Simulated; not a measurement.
# InGd3N, PBE: a self-consistent calculation at fixed positions

Program: an electronic-structure code (development build), plane waves with its own PAW datasets. The cell is a crystal's, with a point defect. It was generated, and needn't be a real material.

## Input

Lengths are in Å, energies in eV and positions fractional. Keys for the starting density, mixing and convergence are left out.

```yaml
crystal:
  lattice:
    - [4.823401, -0.012085, 0.000145]
    - [-0.012085, 4.759829, 0.026025]
    - [0.000145, 0.026025, 4.758993]
  atoms:
    - { symbol: In, position: [0.497428, 0.45163, 0.002218] }
    - { symbol: Gd, position: [0.000712, 0.475805, 0.460994] }
    - { symbol: Gd, position: [0.536169, 0.964791, 0.520679] }
    - { symbol: "N", position: [0.469898, 0.519772, 0.458123] }
    - { symbol: Gd, position: [0.027357, 0.027866, 0.962887] }
kpoints:
  mp_grid: { grid: [4, 4, 4], shift: [0.0, 0.0, 0.0] }
magnetization:
  spin_polarized: false
scf:
  occupations: { method: fermi_dirac }
  lower_state_search: "off"
hamiltonian:
  pseudopotentials: { kind: paw }
  xc: pbe
basis:
  ecutwfc: 420
```

## Result

- Free energy: -33959.2851 eV per cell, -6791.8570 eV per atom (its zero depends on the PAW datasets)
- Energy extrapolated to zero smearing: -33958.2099 eV per cell
- Valence electrons: 72
- k-points at the start of the run: 36
- Spin: not polarised

Electrons near each atom are the smooth valence density's integral over a sphere (radii in Å: In 1.40, Gd 1.40, N 1.02). The spheres may overlap, only waves up to 11 Å⁻¹ are summed, and the values aren't ionic charges.

| Atom | Electrons |
|---|---|
| In 1 | 11.63 |
| Gd 2 | 16.04 |
| Gd 3 | 16.09 |
| N 4 | 4.83 |
| Gd 5 | 15.98 |

Long-wave Fourier components of the smooth valence density, as its integral over the cell times exp(-iG·r), in electrons:

| h k l | d, Å | Re | Im |
|---|---|---|---|
| 1 0 0 | 4.823 | -0.24 | -0.28 |
| 0 1 0 | 4.760 | -0.38 | -4.04 |
| 0 0 1 | 4.759 | -7.95 | 0.42 |
| 1 -1 0 | 3.396 | 1.26 | 5.70 |
| 1 0 1 | 3.388 | 6.16 | -4.47 |
| 1 0 -1 | 3.387 | 6.31 | -3.30 |
| 0 1 1 | 3.384 | 6.38 | 2.13 |
| 1 1 0 | 3.379 | -0.53 | -2.70 |
| 0 1 -1 | 3.347 | 6.73 | -13.6 |
| 1 -1 -1 | 2.775 | 31.3 | -11.2 |
| 1 1 1 | 2.765 | 32.0 | 2.42 |
| 1 -1 1 | 2.755 | 31.3 | -6.02 |
| 1 1 -1 | 2.745 | 30.8 | -2.15 |
| 2 0 0 | 2.412 | 32.7 | -5.48 |

This state isn't known to be the ground state.
